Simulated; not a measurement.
# Hf2Pt2, PBE with spin-orbit coupling: a self-consistent calculation at fixed positions

Program: an electronic-structure code (development build), plane waves with its own PAW datasets. The cell is strained, with displaced atoms. It was generated, and needn't be a real material.

## Input

Lengths are in Å, energies in eV and positions fractional. Keys for the starting density, mixing and convergence are left out.

```yaml
crystal:
  lattice:
    - [6.311423, -0.005483, -0.102009]
    - [-0.002742, 3.216231, -0.087952]
    - [-0.051005, -0.087952, 3.196871]
  atoms:
    - { symbol: Hf, position: [0.981495, 0.051126, 0.991762] }
    - { symbol: Hf, position: [0.517582, 0.942234, 0.965408] }
    - { symbol: Pt, position: [0.252177, 0.49794, 0.602992] }
    - { symbol: Pt, position: [0.722771, 0.467225, 0.567567] }
kpoints:
  mp_grid: { grid: [3, 6, 6], shift: [0.0, 0.5, 0.5] }
magnetization:
  noncollinear: true
  spin_orbit: true
scf:
  occupations: { method: fermi_dirac }
hamiltonian:
  pseudopotentials: { kind: paw_fr }
  xc: pbe
basis:
  ecutwfc: 420
```

## Result

- Free energy: -56596.4997 eV per cell, -14149.1249 eV per atom (its zero depends on the PAW datasets)
- Energy extrapolated to zero smearing: -56596.4426 eV per cell
- Valence electrons: 88
- k-points at the start of the run: 54
- Spin: spinor wavefunctions, with every site's spin moment under 0.01 μB

Electrons near each atom are the smooth valence density's integral over a sphere (radii in Å: Hf 1.40, Pt 1.40). The spheres may overlap, only waves up to 11 Å⁻¹ are summed, and the values aren't ionic charges.

| Atom | Electrons |
|---|---|
| Hf 1 | 24.33 |
| Hf 2 | 24.71 |
| Pt 3 | 17.33 |
| Pt 4 | 17.64 |

Long-wave Fourier components of the smooth valence density, as its integral over the cell times exp(-iG·r), in electrons:

| h k l | d, Å | Re | Im |
|---|---|---|---|
| 1 0 0 | 6.309 | -2.96 | 5.04 |
| 0 1 0 | 3.213 | 11.4 | -1.79 |
| 0 0 1 | 3.192 | 16.2 | 16.7 |
| 2 0 0 | 3.155 | 13.0 | -3.33 |
| 1 0 -1 | 2.886 | 0.52 | 6.32 |
| 1 -1 0 | 2.866 | 0.13 | 14.9 |
| 1 1 0 | 2.859 | 3.99 | -6.90 |
| 1 0 1 | 2.812 | 3.52 | -0.81 |
| 0 1 -1 | 2.329 | 40.2 | 6.62 |
| 2 0 -1 | 2.281 | 38.3 | 6.58 |
| 2 -1 0 | 2.254 | 38.6 | 0.38 |
| 2 1 0 | 2.247 | 41.5 | 4.61 |
| 2 0 1 | 2.208 | 39.7 | -1.56 |
| 0 1 1 | 2.205 | 37.5 | -2.26 |

This state isn't known to be the ground state.
